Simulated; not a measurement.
# S4GeHgCu2, r2SCAN +U: a self-consistent calculation at fixed positions

Program: an electronic-structure code (development build), plane waves with its own PAW datasets. The cell is strained, with displaced atoms. It was generated, and needn't be a real material. It carries a charge of -2 e.

## Input

Lengths are in Å, energies in eV and positions fractional. Keys for the starting density, mixing and convergence are left out.

```yaml
crystal:
  lattice:
    - [0.106273, 5.306187, 0.043128]
    - [5.339231, 0.106273, 0.043655]
    - [2.680816, 2.664801, -5.121724]
  atoms:
    - { symbol: S, position: [0.394497, 0.40731, 0.736563] }
    - { symbol: S, position: [0.608141, 0.142622, 0.265871] }
    - { symbol: S, position: [0.868896, 0.856508, 0.734365] }
    - { symbol: S, position: [0.141887, 0.605495, 0.26781] }
    - { symbol: Ge, position: [0.510771, 0.500964, 0.996417] }
    - { symbol: Hg, position: [0.00243, 0.989974, 0.990701] }
    - { symbol: Cu, position: [0.751392, 0.248233, 0.506764] }
    - { symbol: Cu, position: [0.252406, 0.744732, 0.497805] }
kpoints:
  mp_grid: { grid: [4, 4, 4], shift: [0.0, 0.5, 0.5] }
magnetization:
  spin_polarized: true
scf:
  occupations: { method: fermi_dirac }
hamiltonian:
  pseudopotentials: { kind: paw }
  xc: r2scan
  hubbard:
    projectors: all-electron-ortho-atomic
    sites: [{ species: Cu, l: d, u_eff: 4.49 }]
total_charge: -2
basis:
  ecutwfc: 500
```

## Result

- Free energy: -34994.6740 eV per cell, -4374.3342 eV per atom (its zero depends on the PAW datasets)
- Energy extrapolated to zero smearing: -34994.6214 eV per cell
- Valence electrons: 98
- k-points at the start of the run: 32
- Spin: collinear, with every site's spin moment under 0.01 μB

Electrons near each atom are the smooth valence density's integral over a sphere (radii in Å: S 1.32, Ge 1.40, Hg 1.40, Cu 1.40). The spheres may overlap, only waves up to 11 Å⁻¹ are summed, and the values aren't ionic charges.

| Atom | Electrons |
|---|---|
| S 1 | 5.76 |
| S 2 | 5.73 |
| S 3 | 5.81 |
| S 4 | 5.76 |
| Ge 5 | 13.71 |
| Hg 6 | 19.03 |
| Cu 7 | 19.11 |
| Cu 8 | 19.27 |

Long-wave Fourier components of the smooth valence density, as the integral over the cell of the density times exp(-iG·r), in electrons:

| h k l | d, Å | Re | Im |
|---|---|---|---|
| 0 0 1 | 5.164 | -7.47 | 1.82 |
| 0 1 0 | 4.771 | 2.54 | 1.38 |
| 1 0 0 | 4.747 | 3.38 | 0.39 |
| 0 1 1 | 4.710 | 4.20 | 1.47 |
| 1 0 1 | 4.687 | 2.61 | 1.44 |
| 1 1 1 | 3.838 | -6.27 | 0.36 |
| 1 -1 0 | 3.688 | -6.39 | -0.65 |
| 1 1 0 | 3.115 | 52.9 | 11.3 |
| 1 1 2 | 3.047 | 51.1 | -9.39 |
| 1 -1 1 | 3.002 | 51.5 | 8.47 |
| 1 -1 -1 | 3.002 | 51.3 | -13.6 |
| 0 1 -1 | 2.914 | 3.35 | 0.40 |
| 1 0 -1 | 2.908 | 4.32 | -0.12 |
| 0 1 2 | 2.872 | 1.64 | 1.56 |

This state isn't known to be the ground state.
